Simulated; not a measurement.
# Ag3Ca3As3, r2SCAN: a self-consistent calculation at fixed positions

Program: an electronic-structure code (development build), plane waves with its own PAW datasets. The cell is disordered. It was generated, and needn't be a real material.

## Input

Lengths are in Å, energies in eV and positions fractional. Keys for the starting density, mixing and convergence are left out.

```yaml
crystal:
  lattice:
    - [6.917394, 0.104492, -0.457403]
    - [-0.50704, 5.107756, -0.344652]
    - [-0.24561, -0.627986, 5.730562]
  atoms:
    - { symbol: Ag, position: [0.304654, 0.692342, 0.582773] }
    - { symbol: Ag, position: [0.984755, 0.845215, 0.807649] }
    - { symbol: Ag, position: [0.625651, 0.482237, 0.395087] }
    - { symbol: Ca, position: [0.787548, 0.969538, 0.242935] }
    - { symbol: Ca, position: [0.626186, 0.128323, 0.753926] }
    - { symbol: Ca, position: [0.24525, 0.135093, 0.314429] }
    - { symbol: As, position: [0.452656, 0.565489, 0.986304] }
    - { symbol: As, position: [0.065256, 0.341025, 0.724646] }
    - { symbol: As, position: [0.127751, 0.589301, 0.139724] }
kpoints:
  mp_grid: { grid: [3, 4, 3], shift: [0.5, 0.5, 0.0] }
magnetization:
  spin_polarized: false
scf:
  occupations: { method: fermi_dirac }
  lower_state_search: "off"
hamiltonian:
  pseudopotentials: { kind: paw }
  xc: r2scan
basis:
  ecutwfc: 500
```

## Result

- Free energy: -42871.4676 eV per cell, -4763.4964 eV per atom (its zero depends on the PAW datasets)
- Energy extrapolated to zero smearing: -42871.3925 eV per cell
- Valence electrons: 132
- k-points at the start of the run: 18
- Spin: not polarised

Electrons near each atom are the smooth valence density's integral over a sphere (radii in Å: Ag 1.40, Ca 1.40, As 1.40). The spheres may overlap, only waves up to 11 Å⁻¹ are summed, and the values aren't ionic charges.

| Atom | Electrons |
|---|---|
| Ag 1 | 18.25 |
| Ag 2 | 18.16 |
| Ag 3 | 18.14 |
| Ca 4 | 8.48 |
| Ca 5 | 8.50 |
| Ca 6 | 8.57 |
| As 7 | 14.11 |
| As 8 | 14.14 |
| As 9 | 14.23 |

Long-wave Fourier components of the smooth valence density, as the integral over the cell of the density times exp(-iG·r), in electrons:

| h k l | d, Å | Re | Im |
|---|---|---|---|
| 1 0 0 | 6.857 | 4.37 | -15.8 |
| 0 0 1 | 5.641 | -5.11 | 10.3 |
| 0 1 0 | 5.044 | -24.3 | 18.0 |
| 1 0 -1 | 4.652 | 4.53 | -16.0 |
| 1 -1 0 | 4.271 | 4.48 | 10.6 |
| 0 1 -1 | 4.151 | 5.69 | -2.82 |
| 1 0 1 | 4.111 | 16.2 | 14.2 |
| 1 1 0 | 3.883 | 28.3 | 16.2 |
| 1 1 -1 | 3.567 | 0.85 | 15.6 |
| 1 -1 1 | 3.535 | -2.90 | -2.28 |
| 0 1 1 | 3.462 | -1.77 | 13.7 |
| 2 0 0 | 3.429 | 7.23 | -18.9 |
| 1 -1 -1 | 3.289 | 13.6 | 13.5 |
| 2 0 -1 | 3.108 | 30.1 | -20.7 |

This state isn't known to be the ground state.
